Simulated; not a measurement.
# Ge2Ag2Lu2, r2SCAN: a self-consistent calculation at fixed positions

Program: an electronic-structure code (development build), plane waves with its own PAW datasets. The cell is a known structure type with other elements put in, at an estimated volume. It was generated, and needn't be a real material.

## Input

Lengths are in Å, energies in eV and positions fractional. Keys for the starting density, mixing and convergence are left out.

```yaml
crystal:
  lattice:
    - [2.200182, 3.810827, 0.0]
    - [-2.200182, 3.810827, 0.0]
    - [0.0, 0.0, 7.622619]
  atoms:
    - { symbol: Ge, position: [0.3333, 0.3334, 0.4582] }
    - { symbol: Ge, position: [0.6666, 0.6667, 0.9582] }
    - { symbol: Ag, position: [0.3333, 0.3334, 0.0014] }
    - { symbol: Ag, position: [0.6666, 0.6667, 0.5014] }
    - { symbol: Lu, position: [0.0, 0.0, 0.25] }
    - { symbol: Lu, position: [0.0, 0.0, 0.75] }
kpoints:
  mp_grid: { grid: [5, 5, 3], shift: [0.0, 0.0, 0.0] }
magnetization:
  spin_polarized: false
scf:
  occupations: { method: fermi_dirac }
  lower_state_search: "off"
hamiltonian:
  pseudopotentials: { kind: paw }
  xc: r2scan
basis:
  ecutwfc: 500
```

## Result

- Free energy: -53304.2425 eV per cell, -8884.0404 eV per atom (its zero depends on the PAW datasets)
- Energy extrapolated to zero smearing: -53304.2237 eV per cell
- Valence electrons: 116
- k-points at the start of the run: 24
- Spin: not polarised

Electrons near each atom are the smooth valence density's integral over a sphere (radii in Å: Ge 1.40, Ag 1.40, Lu 1.40). The spheres may overlap, only waves up to 11 Å⁻¹ are summed, and the values aren't ionic charges.

| Atom | Electrons |
|---|---|
| Ge 1 | 13.13 |
| Ge 2 | 13.13 |
| Ag 3 | 18.33 |
| Ag 4 | 18.33 |
| Lu 5 | 22.73 |
| Lu 6 | 22.73 |

Long-wave Fourier components of the smooth valence density, as the integral over the cell of the density times exp(-iG·r), in electrons:

| h k l | d, Å | Re | Im |
|---|---|---|---|
| 0 0 2 | 3.811 | 9.55 | 10.6 |
| 0 1 0 | 3.811 | 13.0 | 0.01 |
| 1 0 0 | 3.811 | 13.0 | -0.01 |
| 1 1 0 | 3.811 | 13.0 | 0.00 |
| 0 1 1 | 3.409 | -4.95 | -6.37 |
| 0 1 -1 | 3.409 | 4.94 | -6.37 |
| 1 0 1 | 3.409 | -4.94 | -6.37 |
| 1 0 -1 | 3.409 | 4.95 | -6.37 |
| 1 1 1 | 3.409 | 4.95 | 6.37 |
| 1 1 -1 | 3.409 | -4.95 | 6.37 |
| 0 1 2 | 2.695 | -51.4 | -4.35 |
| 0 1 -2 | 2.695 | -51.4 | 4.36 |
| 1 0 2 | 2.695 | -51.4 | -4.36 |
| 1 0 -2 | 2.695 | -51.4 | 4.35 |

This state isn't known to be the ground state.
